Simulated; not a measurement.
# Mg2I4, a composed functional: a self-consistent calculation at fixed positions

Program: an electronic-structure code (development build), plane waves with its own PAW datasets. The cell is strained, with displaced atoms. It was generated, and needn't be a real material.

## Input

Lengths are in Å, energies in eV and positions fractional. Keys for the starting density, mixing and convergence are left out.

```yaml
crystal:
  lattice:
    - [6.199507, 3.444228, -0.014991]
    - [-2.13237, 3.558314, 0.045448]
    - [-0.049923, 0.057873, 6.838002]
  atoms:
    - { symbol: Mg, position: [0.007156, 0.023421, 0.005549] }
    - { symbol: Mg, position: [0.510103, 0.490525, 0.000988] }
    - { symbol: I, position: [0.14244, 0.501323, 0.727545] }
    - { symbol: I, position: [0.677246, 0.019621, 0.730228] }
    - { symbol: I, position: [0.362527, 0.022929, 0.226311] }
    - { symbol: I, position: [0.845053, 0.491867, 0.243139] }
kpoints:
  mp_grid: { grid: [3, 4, 3], shift: [0.0, 0.5, 0.5] }
magnetization:
  spin_polarized: false
scf:
  occupations: { method: fermi_dirac }
  lower_state_search: "off"
hamiltonian:
  pseudopotentials: { kind: paw }
  xc: { exchange: { slater: 0.44, b88: 0.56 }, correlation: lyp }
basis:
  ecutwfc: 420
```

## Result

- Free energy: -33528.0937 eV per cell, -5588.0156 eV per atom (its zero depends on the PAW datasets)
- Energy extrapolated to zero smearing: -33528.0937 eV per cell
- Valence electrons: 88
- k-points at the start of the run: 18
- Spin: not polarised

Electrons near each atom are the smooth valence density's integral over a sphere (radii in Å: Mg 1.40, I 1.40). The spheres may overlap, only waves up to 11 Å⁻¹ are summed, and the values aren't ionic charges.

| Atom | Electrons |
|---|---|
| Mg 1 | 8.81 |
| Mg 2 | 8.84 |
| I 3 | 15.12 |
| I 4 | 15.12 |
| I 5 | 15.17 |
| I 6 | 15.15 |

Long-wave Fourier components of the smooth valence density, as its integral over the cell times exp(-iG·r), in electrons:

| h k l | d, Å | Re | Im |
|---|---|---|---|
| 1 0 0 | 7.088 | 1.50 | 2.98 |
| 0 0 1 | 6.837 | 16.9 | -0.33 |
| 1 0 -1 | 4.930 | -0.84 | -4.26 |
| 1 0 1 | 4.912 | -2.02 | 2.45 |
| 0 1 0 | 4.145 | -0.28 | -5.60 |
| 1 -1 0 | 3.630 | -12.1 | -0.54 |
| 0 1 1 | 3.579 | 0.37 | -1.74 |
| 2 0 0 | 3.544 | -0.62 | 0.10 |
| 1 1 0 | 3.528 | -10.7 | 1.03 |
| 0 1 -1 | 3.511 | 2.28 | -1.66 |
| 0 0 2 | 3.418 | -28.8 | -10.8 |
| 1 -1 -1 | 3.235 | 49.7 | -3.44 |
| 1 -1 1 | 3.179 | -19.6 | -4.85 |
| 1 1 1 | 3.157 | -20.0 | -2.09 |

This state isn't known to be the ground state.
